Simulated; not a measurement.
# BaEr, r2SCAN: a self-consistent calculation at fixed positions

Program: an electronic-structure code (development build), plane waves with its own PAW datasets. The cell is a crystal's, with a point defect. It was generated, and needn't be a real material.

## Input

Lengths are in Å, energies in eV and positions fractional. Keys for the starting density, mixing and convergence are left out.

```yaml
crystal:
  lattice:
    - [2.234797, 3.756895, 0.032973]
    - [-2.218224, 3.747327, -0.00593]
    - [0.045084, 0.018093, 5.067913]
  atoms:
    - { symbol: Ba, position: [0.259158, 0.303934, 0.402544], spin: 0.0 }
    - { symbol: Er, position: [0.004749, 0.966931, 0.97971], spin: 3.0 }
kpoints:
  mp_grid: { grid: [5, 5, 4], shift: [0.5, 0.0, 0.5] }
magnetization:
  spin_polarized: true
scf:
  occupations: { method: fermi_dirac, width: 0.0891 }
hamiltonian:
  pseudopotentials: { kind: paw }
  xc: r2scan
basis:
  ecutwfc: 500
```

## Result

- Free energy: -18062.7074 eV per cell, -9031.3537 eV per atom (its zero depends on the PAW datasets)
- Energy extrapolated to zero smearing: -18062.6504 eV per cell
- Valence electrons: 32
- k-points at the start of the run: 50
- Spin: collinear
- Total spin moment of the cell: about 2.9 μB

Electrons near each atom are the smooth valence density's integral over a sphere (radii in Å: Ba 1.40, Er 1.40). The spheres may overlap, only waves up to 11 Å⁻¹ are summed, and the values aren't ionic charges. The spin moments are the program's own, from other spheres that don't overlap.

| Atom | Electrons | Spin moment, μB |
|---|---|---|
| Ba 1 | 7.45 | 0.03 |
| Er 2 | 19.81 | 2.75 |

Long-wave Fourier components of the smooth valence density, as its integral over the cell times exp(-iG·r), in electrons:

| h k l | d, Å | Re | Im |
|---|---|---|---|
| 0 0 1 | 5.067 | 12.9 | -1.41 |
| 1 0 0 | 3.836 | 16.2 | -5.34 |
| 0 1 0 | 3.822 | 14.4 | -1.17 |
| 1 1 0 | 3.752 | 11.6 | 4.67 |
| 1 0 1 | 3.087 | 12.6 | 4.40 |
| 0 1 -1 | 3.068 | 17.3 | 3.26 |
| 0 1 1 | 3.035 | 12.7 | 8.03 |
| 1 0 -1 | 3.031 | 16.3 | 0.49 |
| 1 1 1 | 3.026 | 17.0 | 4.94 |
| 1 1 -1 | 3.005 | 16.1 | -2.15 |
| 0 0 2 | 2.534 | 13.2 | 5.52 |
| 1 -1 0 | 2.226 | 12.8 | -2.28 |
| 2 1 0 | 2.185 | 11.9 | 3.03 |
| 1 2 0 | 2.177 | 11.5 | 5.35 |

This state isn't known to be the ground state. An open f shell has many self-consistent states, and a run often ends in a higher one.
